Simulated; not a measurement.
# Cr2Cl4, r2SCAN: a self-consistent calculation at fixed positions

Program: an electronic-structure code (development build), plane waves with its own PAW datasets. The cell is a known structure type with other elements put in, at an estimated volume. It was generated, and needn't be a real material.

## Input

Lengths are in Å, energies in eV and positions fractional. Keys for the starting density, mixing and convergence are left out.

```yaml
crystal:
  lattice:
    - [5.78808225, 0.0, 0.0]
    - [0.0, 5.78808225, 0.0]
    - [0.0, 0.0, 3.80480558]
  atoms:
    - { symbol: Cr, position: [0.0, 0.0, 0.0], spin: 4.0 }
    - { symbol: Cr, position: [0.5, 0.5, 0.5], spin: 4.0 }
    - { symbol: Cl, position: [0.304, 0.304, 0.0] }
    - { symbol: Cl, position: [0.696, 0.696, 0.0] }
    - { symbol: Cl, position: [0.804, 0.196, 0.5] }
    - { symbol: Cl, position: [0.196, 0.804, 0.5] }
kpoints:
  mp_grid: { grid: [3, 3, 5], shift: [0.5, 0.5, 0.5] }
magnetization:
  spin_polarized: true
scf:
  occupations: { method: fermi_dirac, width: 0.0706 }
hamiltonian:
  pseudopotentials: { kind: paw }
  xc: r2scan
basis:
  ecutwfc: 500
```

## Result

- Free energy: -11107.5839 eV per cell, -1851.2640 eV per atom (its zero depends on the PAW datasets)
- Energy extrapolated to zero smearing: -11107.5590 eV per cell
- Valence electrons: 56
- k-points at the start of the run: 9
- Spin: collinear
- Total spin moment of the cell: about 8.0 μB

Electrons near each atom are the smooth valence density's integral over a sphere (radii in Å: Cr 1.40, Cl 1.28). The spheres may overlap, only waves up to 11 Å⁻¹ are summed, and the values aren't ionic charges. The spin moments are the program's own, from other spheres that don't overlap.

| Atom | Electrons | Spin moment, μB |
|---|---|---|
| Cr 1 | 13.00 | 3.56 |
| Cr 2 | 13.00 | 3.56 |
| Cl 3 | 6.30 | -0.01 |
| Cl 4 | 6.30 | -0.01 |
| Cl 5 | 6.30 | -0.01 |
| Cl 6 | 6.30 | -0.01 |

Long-wave Fourier components of the smooth valence density, as the integral over the cell of the density times exp(-iG·r), in electrons:

| h k l | d, Å | Re | Im |
|---|---|---|---|
| 1 1 0 | 4.093 | 23.9 | 0.00 |
| 1 -1 0 | 4.093 | 23.9 | 0.00 |
| 0 1 1 | 3.179 | 14.3 | 0.00 |
| 0 1 -1 | 3.179 | 14.3 | 0.00 |
| 1 0 1 | 3.179 | 14.3 | 0.00 |
| 1 0 -1 | 3.179 | 14.3 | 0.00 |
| 0 2 0 | 2.894 | 8.05 | 0.00 |
| 2 0 0 | 2.894 | 8.05 | 0.00 |
| 1 1 1 | 2.787 | -11.2 | 0.00 |
| 1 1 -1 | 2.787 | -11.2 | 0.00 |
| 1 -1 1 | 2.787 | 11.2 | 0.00 |
| 1 -1 -1 | 2.787 | 11.2 | 0.00 |
| 1 2 0 | 2.588 | 6.52 | 0.00 |
| 1 -2 0 | 2.588 | -6.52 | 0.00 |

This state isn't known to be the ground state.
